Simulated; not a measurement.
# Rb2Sn2Sb2, r2SCAN: a self-consistent calculation at fixed positions

Program: an electronic-structure code (development build), plane waves with its own PAW datasets. The cell is a known structure type with other elements put in, at an estimated volume, with no exact symmetry. It was generated, and needn't be a real material.

## Input

Lengths are in Å, energies in eV and positions fractional. Keys for the starting density, mixing and convergence are left out.

```yaml
crystal:
  lattice:
    - [2.24219649, 3.84537095, -0.04463279]
    - [-2.27670439, 3.86529348, -0.00477172]
    - [-0.12041585, -0.08616716, 13.5487024]
  atoms:
    - { symbol: Rb, position: [0.19057, 0.420257, 0.682678] }
    - { symbol: Rb, position: [0.645841, 0.66354, 0.225806] }
    - { symbol: Sn, position: [0.981332, 0.054571, 0.998412] }
    - { symbol: Sn, position: [0.044601, 0.017201, 0.519639] }
    - { symbol: Sb, position: [0.359713, 0.316187, 0.37028] }
    - { symbol: Sb, position: [0.719663, 0.557746, 0.911947] }
kpoints:
  mp_grid: { grid: [5, 5, 2], shift: [0.0, 0.0, 0.5] }
magnetization:
  spin_polarized: false
scf:
  occupations: { method: cold, width: 0.2265 }
  lower_state_search: "off"
hamiltonian:
  pseudopotentials: { kind: paw }
  xc: r2scan
basis:
  ecutwfc: 500
```

## Result

- Free energy: -31629.9598 eV per cell, -5271.6600 eV per atom (its zero depends on the PAW datasets)
- Energy extrapolated to zero smearing: -31629.9628 eV per cell
- Valence electrons: 76
- k-points at the start of the run: 25
- Spin: not polarised

Electrons near each atom are the smooth valence density's integral over a sphere (radii in Å: Rb 1.40, Sn 1.40, Sb 1.40). The spheres may overlap, only waves up to 11 Å⁻¹ are summed, and the values aren't ionic charges.

| Atom | Electrons |
|---|---|
| Rb 1 | 7.49 |
| Rb 2 | 7.51 |
| Sn 3 | 12.43 |
| Sn 4 | 12.08 |
| Sb 5 | 13.04 |
| Sb 6 | 13.37 |

Long-wave Fourier components of the smooth valence density, as its integral over the cell times exp(-iG·r), in electrons:

| h k l | d, Å | Re | Im |
|---|---|---|---|
| 0 0 1 | 13.546 | 0.33 | -1.82 |
| 0 0 2 | 6.773 | 17.6 | 14.8 |
| 0 0 3 | 4.515 | 11.6 | 11.8 |
| 0 1 0 | 3.914 | -2.91 | -8.23 |
| 1 0 0 | 3.883 | 9.10 | -0.07 |
| 1 1 0 | 3.855 | 5.95 | -8.46 |
| 0 1 1 | 3.769 | -6.37 | 6.95 |
| 1 0 -1 | 3.754 | 4.38 | 10.8 |
| 0 1 -1 | 3.751 | -2.40 | 11.7 |
| 1 1 -1 | 3.720 | -1.19 | -17.7 |
| 1 0 1 | 3.711 | -0.37 | 30.4 |
| 1 1 1 | 3.695 | 8.38 | -13.9 |
| 0 1 2 | 3.402 | 23.6 | -14.7 |
| 1 0 -2 | 3.401 | 22.5 | 13.1 |

This state isn't known to be the ground state.
